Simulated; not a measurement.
# Sr2H2Br2, PBEsol: a self-consistent calculation at fixed positions

Program: an electronic-structure code (development build), plane waves with its own PAW datasets. The cell is strained, with displaced atoms. It was generated, and needn't be a real material.

## Input

Lengths are in Å, energies in eV and positions fractional. Keys for the starting density, mixing and convergence are left out.

```yaml
crystal:
  lattice:
    - [4.324799, -0.041101, 0.076469]
    - [-0.041101, 4.306074, 0.059731]
    - [0.131044, 0.102361, 7.213229]
  atoms:
    - { symbol: Sr, position: [0.993284, 0.447856, 0.129439] }
    - { symbol: Sr, position: [0.454345, 0.005823, 0.846127] }
    - { symbol: H, position: [0.994306, 0.030571, 0.026391] }
    - { symbol: H, position: [0.608117, 0.465326, 0.972399] }
    - { symbol: Br, position: [0.064118, 0.502996, 0.645916] }
    - { symbol: Br, position: [0.489315, 0.030318, 0.342934] }
kpoints:
  mp_grid: { grid: [4, 4, 3], shift: [0.0, 0.5, 0.0] }
magnetization:
  spin_polarized: false
scf:
  occupations: { method: fermi_dirac }
  lower_state_search: "off"
hamiltonian:
  pseudopotentials: { kind: paw }
  xc: pbesol
basis:
  ecutwfc: 420
```

## Result

- Free energy: -12495.7096 eV per cell, -2082.6183 eV per atom (its zero depends on the PAW datasets)
- Energy extrapolated to zero smearing: -12495.7096 eV per cell
- Valence electrons: 36
- k-points at the start of the run: 24
- Spin: not polarised

Electrons near each atom are the smooth valence density's integral over a sphere (radii in Å: Sr 1.40, H 0.66, Br 1.40). The spheres may overlap, only waves up to 11 Å⁻¹ are summed, and the values aren't ionic charges.

| Atom | Electrons |
|---|---|
| Sr 1 | 8.14 |
| Sr 2 | 8.03 |
| H 3 | 0.69 |
| H 4 | 0.68 |
| Br 5 | 6.07 |
| Br 6 | 6.06 |

Long-wave Fourier components of the smooth valence density, as the integral over the cell of the density times exp(-iG·r), in electrons:

| h k l | d, Å | Re | Im |
|---|---|---|---|
| 0 0 1 | 7.208 | 5.43 | 0.54 |
| 1 0 0 | 4.322 | 0.11 | -3.06 |
| 0 1 0 | 4.304 | 0.24 | -3.52 |
| 1 0 1 | 3.767 | 3.50 | -1.74 |
| 0 1 1 | 3.743 | -2.10 | 0.47 |
| 0 1 -1 | 3.650 | 1.63 | -3.27 |
| 1 0 -1 | 3.649 | -1.44 | 3.63 |
| 0 0 2 | 3.604 | -3.10 | -0.51 |
| 1 -1 0 | 3.080 | -13.4 | -0.29 |
| 1 1 0 | 3.020 | -12.8 | -1.76 |
| 1 -1 1 | 2.838 | -0.33 | -0.83 |
| 1 1 1 | 2.832 | -1.66 | -3.17 |
| 1 -1 -1 | 2.827 | -2.00 | -0.40 |
| 1 0 2 | 2.819 | 2.10 | -11.9 |

This state isn't known to be the ground state.
